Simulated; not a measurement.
# Lu2O6B2, a composed functional: a self-consistent calculation at fixed positions

Program: an electronic-structure code (development build), plane waves with its own PAW datasets. The cell is strained, with displaced atoms. It was generated, and needn't be a real material. It carries a charge of -1 e.

## Input

Lengths are in Å, energies in eV and positions fractional. Keys for the starting density, mixing and convergence are left out.

```yaml
crystal:
  lattice:
    - [2.518836, 4.375225, -0.023677]
    - [-2.57092, 4.405295, -0.114722]
    - [-2.453462, 1.390603, 5.436666]
  atoms:
    - { symbol: Lu, position: [0.052265, 0.99275, 0.004437] }
    - { symbol: Lu, position: [0.485728, 0.024622, 0.501305] }
    - { symbol: O, position: [0.99246, 0.804301, 0.750734] }
    - { symbol: O, position: [0.231628, 0.257599, 0.746709] }
    - { symbol: O, position: [0.526256, 0.497818, 0.746666] }
    - { symbol: O, position: [0.052211, 0.249076, 0.230688] }
    - { symbol: O, position: [0.798002, 0.763055, 0.289092] }
    - { symbol: O, position: [0.473486, 0.485671, 0.245471] }
    - { symbol: B, position: [0.209996, 0.523154, 0.754078] }
    - { symbol: B, position: [0.771961, 0.491736, 0.265132] }
kpoints:
  mp_grid: { grid: [3, 3, 2], shift: [0, 0, 0] }
magnetization:
  spin_polarized: false
scf:
  occupations: { method: fermi_dirac, width: 0.012 }
hamiltonian:
  pseudopotentials: { kind: paw }
  xc: { exchange: pbe, correlation: pbe, exx: { coeff: 0.29 } }
total_charge: -1
basis:
  ecutwfc: 420
```

## Result

The hybrid ran on the mesh above. Its free energy and density were then corrected to a 4×5×3 mesh, by adding the change that a PBE run showed between the two meshes.

- Free energy: -33176.1162 eV per cell, -3317.6116 eV per atom (its zero depends on the PAW datasets)
- Valence electrons: 93
- k-points at the start of the run: 10
- Spin: not polarised

Electrons near each atom are the smooth valence density's integral over a sphere (radii in Å: Lu 1.40, O 0.95, B 1.15). The spheres may overlap, only waves up to 11 Å⁻¹ are summed, and the values aren't ionic charges.

| Atom | Electrons |
|---|---|
| Lu 1 | 22.99 |
| Lu 2 | 22.92 |
| O 3 | 6.02 |
| O 4 | 6.02 |
| O 5 | 5.78 |
| O 6 | 5.92 |
| O 7 | 5.81 |
| O 8 | 5.84 |
| B 9 | 5.45 |
| B 10 | 4.18 |

Long-wave Fourier components of the smooth valence density, as the integral over the cell of the density times exp(-iG·r), in electrons:

| h k l | d, Å | Re | Im |
|---|---|---|---|
| 0 0 1 | 5.501 | -0.88 | -0.20 |
| 1 1 0 | 4.274 | -0.99 | -2.12 |
| 1 0 0 | 4.250 | 1.65 | -9.83 |
| 0 1 1 | 4.222 | -0.27 | 2.85 |
| 0 1 0 | 3.976 | 27.1 | -2.82 |
| 1 0 -1 | 3.845 | 28.5 | -4.92 |
| 1 1 1 | 3.825 | 30.2 | -5.34 |
| 1 1 -1 | 3.054 | 42.3 | -8.51 |
| 1 0 1 | 3.026 | 41.4 | -6.36 |
| 0 1 2 | 2.948 | 39.8 | -1.66 |
| 0 0 2 | 2.750 | 5.57 | -0.50 |
| 0 1 -1 | 2.707 | 0.54 | 1.34 |
| 1 0 -2 | 2.617 | 0.22 | -4.22 |
| 1 1 2 | 2.599 | -2.67 | -7.42 |

This state isn't known to be the ground state.
